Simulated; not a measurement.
# MnBi2Te4S, PBE: a self-consistent calculation at fixed positions

Program: an electronic-structure code (development build), plane waves with its own PAW datasets. The cell is a crystal's, with a point defect. It was generated, and needn't be a real material.

## Input

Lengths are in Å, energies in eV and positions fractional. Keys for the starting density, mixing and convergence are left out.

```yaml
crystal:
  lattice:
    - [2.221975, 3.817673, -0.040361]
    - [-2.175608, 3.790903, -0.023405]
    - [-0.068809, -2.652038, 13.838816]
  atoms:
    - { symbol: Mn, position: [0.991761, 0.009963, 0.010197] }
    - { symbol: Bi, position: [0.411709, 0.445273, 0.276042] }
    - { symbol: Bi, position: [0.547513, 0.567672, 0.72278] }
    - { symbol: Te, position: [0.122006, 0.129786, 0.398548] }
    - { symbol: Te, position: [0.883195, 0.847197, 0.596578] }
    - { symbol: Te, position: [0.242344, 0.314906, 0.875236] }
    - { symbol: Te, position: [0.693039, 0.733024, 0.117662] }
    - { symbol: S, position: [0.435559, 0.507986, 0.456942] }
kpoints:
  mp_grid: { grid: [5, 5, 2], shift: [0.5, 0.0, 0.5] }
magnetization:
  spin_polarized: false
scf:
  occupations: { method: fermi_dirac }
  lower_state_search: "off"
hamiltonian:
  pseudopotentials: { kind: paw }
  xc: pbe
basis:
  ecutwfc: 420
```

## Result

- Free energy: -57509.8376 eV per cell, -7188.7297 eV per atom (its zero depends on the PAW datasets)
- Energy extrapolated to zero smearing: -57509.6409 eV per cell
- Valence electrons: 115
- k-points at the start of the run: 25
- Spin: not polarised

Electrons near each atom are the smooth valence density's integral over a sphere (radii in Å: Mn 1.40, Bi 1.40, Te 1.40, S 1.32). The spheres may overlap, only waves up to 11 Å⁻¹ are summed, and the values aren't ionic charges.

| Atom | Electrons |
|---|---|
| Mn 1 | 13.87 |
| Bi 2 | 12.82 |
| Bi 3 | 12.69 |
| Te 4 | 14.11 |
| Te 5 | 14.05 |
| Te 6 | 14.00 |
| Te 7 | 14.02 |
| S 8 | 5.41 |

Long-wave Fourier components of the smooth valence density, as its integral over the cell times exp(-iG·r), in electrons:

| h k l | d, Å | Re | Im |
|---|---|---|---|
| 0 0 1 | 13.816 | 1.57 | -2.37 |
| 0 0 2 | 6.908 | 4.07 | 1.00 |
| 0 0 3 | 4.605 | 11.0 | -5.99 |
| 1 0 0 | 3.806 | 3.82 | -3.96 |
| 1 1 -1 | 3.793 | -2.36 | -0.73 |
| 1 0 -1 | 3.774 | 4.07 | 0.04 |
| 0 1 0 | 3.771 | -1.37 | 2.10 |
| 1 1 0 | 3.730 | 6.29 | 1.12 |
| 0 1 -1 | 3.727 | 5.06 | 1.60 |
| 1 1 -2 | 3.590 | -6.09 | -0.35 |
| 1 0 1 | 3.573 | -0.06 | 4.06 |
| 0 1 1 | 3.555 | 0.25 | -3.71 |
| 1 0 -2 | 3.495 | -8.60 | 1.23 |
| 0 0 4 | 3.454 | -11.0 | -2.81 |

This state isn't known to be the ground state.
